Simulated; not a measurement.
# CaTiO3, PBEsol with spin-orbit coupling: a self-consistent calculation at fixed positions

Program: an electronic-structure code (development build), plane waves with its own PAW datasets. The cell is strained, with displaced atoms. It was generated, and needn't be a real material.

## Input

Lengths are in Å, energies in eV and positions fractional. Keys for the starting density, mixing and convergence are left out.

```yaml
crystal:
  lattice:
    - [3.77924, 0.048752, 0.021982]
    - [0.048752, 3.959721, -0.004631]
    - [0.021982, -0.004631, 3.728749]
  atoms:
    - { symbol: Ca, position: [0.007079, 0.007698, 0.000331] }
    - { symbol: Ti, position: [0.487465, 0.499599, 0.497555], spin: 1, spin_axis: [0.0059, -0.00124, 0.99998] }
    - { symbol: O, position: [0.513132, 0.509984, 0.985677] }
    - { symbol: O, position: [0.993936, 0.486353, 0.491009] }
    - { symbol: O, position: [0.494392, 0.988667, 0.49708] }
kpoints:
  mp_grid: { grid: [5, 5, 5], shift: [0.5, 0.5, 0.0] }
magnetization:
  noncollinear: true
  spin_orbit: true
scf:
  occupations: { method: fermi_dirac }
hamiltonian:
  pseudopotentials: { kind: paw_fr }
  xc: pbesol
basis:
  ecutwfc: 420
```

## Result

- Free energy: -5958.3408 eV per cell, -1191.6682 eV per atom (its zero depends on the PAW datasets)
- Energy extrapolated to zero smearing: -5958.3408 eV per cell
- Valence electrons: 40
- k-points at the start of the run: 125
- Spin: spinor wavefunctions, with every site's spin moment under 0.01 μB

Electrons near each atom are the smooth valence density's integral over a sphere (radii in Å: Ca 1.40, Ti 1.40, O 0.95). The spheres may overlap, only waves up to 11 Å⁻¹ are summed, and the values aren't ionic charges.

| Atom | Electrons |
|---|---|
| Ca 1 | 8.39 |
| Ti 2 | 12.58 |
| O 3 | 5.78 |
| O 4 | 5.76 |
| O 5 | 5.71 |

Long-wave Fourier components of the smooth valence density, as its integral over the cell times exp(-iG·r), in electrons:

| h k l | d, Å | Re | Im |
|---|---|---|---|
| 0 1 0 | 3.959 | -6.95 | -0.10 |
| 1 0 0 | 3.778 | -6.81 | -0.53 |
| 0 0 1 | 3.728 | -6.82 | -0.06 |
| 1 1 0 | 2.768 | 7.62 | -1.55 |
| 0 1 -1 | 2.718 | 7.58 | 0.22 |
| 0 1 1 | 2.711 | 7.48 | -0.05 |
| 1 -1 0 | 2.699 | 7.47 | 0.81 |
| 1 0 1 | 2.670 | 7.37 | 0.17 |
| 1 0 -1 | 2.638 | 7.35 | 1.07 |
| 1 1 1 | 2.230 | 9.07 | -0.04 |
| 1 1 -1 | 2.216 | 8.96 | -1.00 |
| 1 -1 1 | 2.197 | 8.99 | -0.28 |
| 1 -1 -1 | 2.176 | 8.82 | -1.22 |
| 0 2 0 | 1.979 | 17.1 | 0.25 |

This state isn't known to be the ground state.
